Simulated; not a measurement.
# O4ClBi2Dy, r2SCAN: a self-consistent calculation at fixed positions

Program: an electronic-structure code (development build), plane waves with its own PAW datasets. The cell is strained, with displaced atoms. It was generated, and needn't be a real material.

## Input

Lengths are in Å, energies in eV and positions fractional. Keys for the starting density, mixing and convergence are left out.

```yaml
crystal:
  lattice:
    - [3.972629, -0.014438, 0.01049]
    - [-0.014438, 3.749716, 0.061724]
    - [0.024197, 0.142375, 8.94746]
  atoms:
    - { symbol: O, position: [0.4816, 0.983452, 0.853675] }
    - { symbol: O, position: [0.989776, 0.495461, 0.841986] }
    - { symbol: O, position: [0.461934, 0.002635, 0.161783] }
    - { symbol: O, position: [0.007404, 0.469945, 0.166751] }
    - { symbol: Cl, position: [0.005474, 0.001094, 0.502278] }
    - { symbol: Bi, position: [0.533616, 0.517612, 0.73234] }
    - { symbol: Bi, position: [0.498728, 0.521913, 0.274959] }
    - { symbol: Dy, position: [0.014944, 0.998127, 0.997991] }
kpoints:
  mp_grid: { grid: [5, 5, 2], shift: [0.5, 0.5, 0.5] }
magnetization:
  spin_polarized: false
scf:
  occupations: { method: fermi_dirac, width: 0.0336 }
  lower_state_search: standard
hamiltonian:
  pseudopotentials: { kind: paw }
  xc: r2scan
basis:
  ecutwfc: 500
```

## Result

- Free energy: -38799.4349 eV per cell, -4849.9294 eV per atom (its zero depends on the PAW datasets)
- Energy extrapolated to zero smearing: -38799.4011 eV per cell
- Valence electrons: 81
- k-points at the start of the run: 25
- Spin: not polarised

Electrons near each atom are the smooth valence density's integral over a sphere (radii in Å: O 0.95, Cl 1.28, Bi 1.40, Dy 1.40). The spheres may overlap, only waves up to 11 Å⁻¹ are summed, and the values aren't ionic charges.

| Atom | Electrons |
|---|---|
| O 1 | 5.78 |
| O 2 | 5.78 |
| O 3 | 5.78 |
| O 4 | 5.73 |
| Cl 5 | 6.20 |
| Bi 6 | 12.83 |
| Bi 7 | 12.84 |
| Dy 8 | 17.86 |

Long-wave Fourier components of the smooth valence density, as its integral over the cell times exp(-iG·r), in electrons:

| h k l | d, Å | Re | Im |
|---|---|---|---|
| 0 0 1 | 8.944 | 21.2 | -0.11 |
| 0 0 2 | 4.472 | -8.41 | 1.82 |
| 1 0 0 | 3.973 | 0.25 | -1.32 |
| 0 1 0 | 3.748 | 0.21 | 1.80 |
| 1 0 1 | 3.638 | 8.97 | -1.87 |
| 1 0 -1 | 3.623 | 14.9 | -2.71 |
| 0 1 1 | 3.498 | 11.7 | -0.44 |
| 0 1 -1 | 3.418 | 13.4 | -0.28 |
| 0 0 3 | 2.981 | -2.50 | 2.23 |
| 1 0 2 | 2.978 | 29.3 | -2.88 |
| 1 0 -2 | 2.962 | 30.2 | -1.47 |
| 0 1 2 | 2.920 | 29.9 | -1.73 |
| 0 1 -2 | 2.828 | 31.4 | -0.77 |
| 1 -1 0 | 2.737 | 11.9 | -1.32 |

This state isn't known to be the ground state.
